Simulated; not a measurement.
# Ba3B2Cl2Ag5, a composed functional: a self-consistent calculation at fixed positions

Program: an electronic-structure code (development build), plane waves with its own PAW datasets. The cell is a known structure type with other elements put in, at an estimated volume. It was generated, and needn't be a real material.

## Input

Lengths are in Å, energies in eV and positions fractional. Keys for the starting density, mixing and convergence are left out.

```yaml
crystal:
  lattice:
    - [0.0, 4.306457, 0.0]
    - [4.306457, 0.0, 0.0]
    - [2.153229, 2.153229, -12.672121]
  atoms:
    - { symbol: Ba, position: [0.5, 0.5, 0.0] }
    - { symbol: Ba, position: [0.3386, 0.3386, 0.3228] }
    - { symbol: Ba, position: [0.6614, 0.6614, 0.6772] }
    - { symbol: B, position: [0.0822, 0.0822, 0.8356] }
    - { symbol: B, position: [0.9178, 0.9178, 0.1644] }
    - { symbol: Cl, position: [0.2053, 0.2053, 0.5894] }
    - { symbol: Cl, position: [0.7947, 0.7947, 0.4106] }
    - { symbol: Ag, position: [0.594, 0.094, 0.812] }
    - { symbol: Ag, position: [0.094, 0.594, 0.812] }
    - { symbol: Ag, position: [0.406, 0.906, 0.188] }
    - { symbol: Ag, position: [0.906, 0.406, 0.188] }
    - { symbol: Ag, position: [0.0, 0.0, 0.0] }
kpoints:
  mp_grid: { grid: [4, 4, 2], shift: [0.5, 0.5, 0.5] }
magnetization:
  spin_polarized: false
scf:
  occupations: { method: methfessel_paxton, width: 0.0677 }
  lower_state_search: "off"
hamiltonian:
  pseudopotentials: { kind: paw }
  xc: { exchange: r2scan, correlation: pbe }
basis:
  ecutwfc: 500
```

## Result

- Free energy: -58390.3909 eV per cell, -4865.8659 eV per atom (its zero depends on the PAW datasets)
- Energy extrapolated to zero smearing: -58390.3887 eV per cell
- Valence electrons: 145
- k-points at the start of the run: 10
- Spin: not polarised

Electrons near each atom are the smooth valence density's integral over a sphere (radii in Å: Ba 1.40, B 1.15, Cl 1.28, Ag 1.40). The spheres may overlap, only waves up to 11 Å⁻¹ are summed, and the values aren't ionic charges.

| Atom | Electrons |
|---|---|
| Ba 1 | 7.53 |
| Ba 2 | 7.55 |
| Ba 3 | 7.55 |
| B 4 | 3.05 |
| B 5 | 3.05 |
| Cl 6 | 6.27 |
| Cl 7 | 6.27 |
| Ag 8 | 18.52 |
| Ag 9 | 18.52 |
| Ag 10 | 18.52 |
| Ag 11 | 18.52 |
| Ag 12 | 18.54 |

Long-wave Fourier components of the smooth valence density, as its integral over the cell times exp(-iG·r), in electrons:

| h k l | d, Å | Re | Im |
|---|---|---|---|
| 0 0 1 | 12.672 | 39.3 | 0.00 |
| 0 0 2 | 6.336 | -30.6 | 0.00 |
| 0 1 0 | 4.246 | 10.5 | 0.00 |
| 0 1 1 | 4.246 | 10.5 | 0.00 |
| 1 0 0 | 4.246 | 10.5 | 0.00 |
| 1 0 1 | 4.246 | 10.5 | 0.00 |
| 0 0 3 | 4.224 | -27.9 | 0.00 |
| 0 1 2 | 3.837 | 12.6 | 0.00 |
| 0 1 -1 | 3.837 | 12.6 | 0.00 |
| 1 0 2 | 3.837 | 12.6 | 0.00 |
| 1 0 -1 | 3.837 | 12.6 | 0.00 |
| 0 1 3 | 3.282 | 11.8 | 0.00 |
| 1 0 3 | 3.282 | 11.8 | 0.00 |
| 0 1 -2 | 3.282 | 11.8 | 0.00 |

This state isn't known to be the ground state.
